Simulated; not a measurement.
# Si2CeAg2, PBE: a self-consistent calculation at fixed positions

Program: an electronic-structure code (development build), plane waves with its own PAW datasets. The cell matches entry 1509775 of the Crystallography Open Database, at 1.050 times its volume per atom.

## Input

Lengths are in Å, energies in eV and positions fractional. Keys for the starting density, mixing and convergence are left out.

```yaml
crystal:
  lattice:
    - [0.0, 4.316539, 0.0]
    - [4.316539, 0.0, 0.0]
    - [2.15827, 2.15827, -5.407108]
  atoms:
    - { symbol: Si, position: [0.378, 0.378, 0.244] }
    - { symbol: Si, position: [0.622, 0.622, 0.756] }
    - { symbol: Ce, position: [0.0, 0.0, 0.0] }
    - { symbol: Ag, position: [0.75, 0.25, 0.5] }
    - { symbol: Ag, position: [0.25, 0.75, 0.5] }
kpoints:
  mp_grid: { grid: [5, 5, 4], shift: [0.5, 0.5, 0.0] }
magnetization:
  spin_polarized: false
scf:
  occupations: { method: fermi_dirac }
  lower_state_search: "off"
hamiltonian:
  pseudopotentials: { kind: paw }
  xc: pbe
basis:
  ecutwfc: 420
```

## Result

- Free energy: -23030.0982 eV per cell, -4606.0196 eV per atom (its zero depends on the PAW datasets)
- Energy extrapolated to zero smearing: -23029.9685 eV per cell
- Valence electrons: 58
- k-points at the start of the run: 33
- Spin: not polarised

Electrons near each atom are the smooth valence density's integral over a sphere (radii in Å: Si 1.40, Ce 1.40, Ag 1.40). The spheres may overlap, only waves up to 11 Å⁻¹ are summed, and the values aren't ionic charges.

| Atom | Electrons |
|---|---|
| Si 1 | 3.35 |
| Si 2 | 3.35 |
| Ce 3 | 9.24 |
| Ag 4 | 18.26 |
| Ag 5 | 18.26 |

Long-wave Fourier components of the smooth valence density, as its integral over the cell times exp(-iG·r), in electrons:

| h k l | d, Å | Re | Im |
|---|---|---|---|
| 0 0 1 | 5.407 | -24.2 | 0.00 |
| 0 1 0 | 4.009 | 3.85 | 0.00 |
| 0 1 1 | 4.009 | 3.85 | 0.00 |
| 1 0 0 | 4.009 | 3.85 | 0.00 |
| 1 0 1 | 4.009 | 3.85 | 0.00 |
| 1 1 1 | 3.052 | -18.7 | 0.00 |
| 1 -1 0 | 3.052 | -18.7 | 0.00 |
| 0 1 2 | 2.767 | 5.00 | 0.00 |
| 0 1 -1 | 2.767 | 5.00 | 0.00 |
| 1 0 2 | 2.767 | 5.00 | 0.00 |
| 1 0 -1 | 2.767 | 5.00 | 0.00 |
| 0 0 2 | 2.704 | 25.4 | 0.00 |
| 1 1 0 | 2.658 | 26.5 | 0.00 |
| 1 1 2 | 2.658 | 26.5 | 0.00 |

This state isn't known to be the ground state.
